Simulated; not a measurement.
# Cr2B6Li, r2SCAN: a self-consistent calculation at fixed positions

Program: an electronic-structure code (development build), plane waves with its own PAW datasets. The cell is a known structure type with other elements put in, at an estimated volume. It was generated, and needn't be a real material.

## Input

Lengths are in Å, energies in eV and positions fractional. Keys for the starting density, mixing and convergence are left out.

```yaml
crystal:
  lattice:
    - [0.0, 0.0, 2.911463]
    - [3.078529, -3.903538, 1.455731]
    - [3.078529, 3.903538, -1.455731]
  atoms:
    - { symbol: Cr, position: [0.152, 0.848, 0.152] }
    - { symbol: Cr, position: [0.848, 0.152, 0.848] }
    - { symbol: B, position: [0.33, 0.88, 0.54] }
    - { symbol: B, position: [0.67, 0.12, 0.46] }
    - { symbol: B, position: [0.67, 0.54, 0.88] }
    - { symbol: B, position: [0.33, 0.46, 0.12] }
    - { symbol: B, position: [0.5, 0.865, 0.865] }
    - { symbol: B, position: [0.5, 0.135, 0.135] }
    - { symbol: Li, position: [0.0, 0.5, 0.5] }
kpoints:
  mp_grid: { grid: [7, 4, 4], shift: [0.0, 0.0, 0.0] }
magnetization:
  spin_polarized: false
scf:
  occupations: { method: gaussian, width: 0.0488 }
  lower_state_search: "off"
hamiltonian:
  pseudopotentials: { kind: paw }
  xc: r2scan
basis:
  ecutwfc: 500
```

## Result

- Free energy: -7908.5396 eV per cell, -878.7266 eV per atom (its zero depends on the PAW datasets)
- Energy extrapolated to zero smearing: -7908.5387 eV per cell
- Valence electrons: 49
- k-points at the start of the run: 37
- Spin: not polarised

Electrons near each atom are the smooth valence density's integral over a sphere (radii in Å: Cr 1.40, B 1.15, Li 1.40). The spheres may overlap, only waves up to 11 Å⁻¹ are summed, and the values aren't ionic charges.

| Atom | Electrons |
|---|---|
| Cr 1 | 15.02 |
| Cr 2 | 15.02 |
| B 3 | 3.30 |
| B 4 | 3.30 |
| B 5 | 3.30 |
| B 6 | 3.30 |
| B 7 | 4.04 |
| B 8 | 4.04 |
| Li 9 | 3.15 |

Long-wave Fourier components of the smooth valence density, as its integral over the cell times exp(-iG·r), in electrons:

| h k l | d, Å | Re | Im |
|---|---|---|---|
| 0 0 1 | 4.835 | 13.2 | 0.00 |
| 0 1 0 | 4.835 | 13.2 | 0.00 |
| 0 1 -1 | 3.904 | -5.35 | 0.00 |
| 0 1 1 | 3.079 | 15.7 | 0.00 |
| 1 0 0 | 2.728 | 7.12 | 0.00 |
| 1 1 -1 | 2.728 | 7.12 | 0.00 |
| 1 0 -1 | 2.632 | 15.1 | 0.00 |
| 1 1 0 | 2.632 | 15.1 | 0.00 |
| 0 0 2 | 2.417 | -2.20 | 0.00 |
| 0 2 0 | 2.417 | -2.20 | 0.00 |
| 0 2 -1 | 2.397 | -14.5 | 0.00 |
| 0 1 -2 | 2.397 | -14.5 | 0.00 |
| 1 0 1 | 2.182 | -7.87 | 0.00 |
| 1 -1 0 | 2.182 | -7.87 | 0.00 |

This state isn't known to be the ground state.
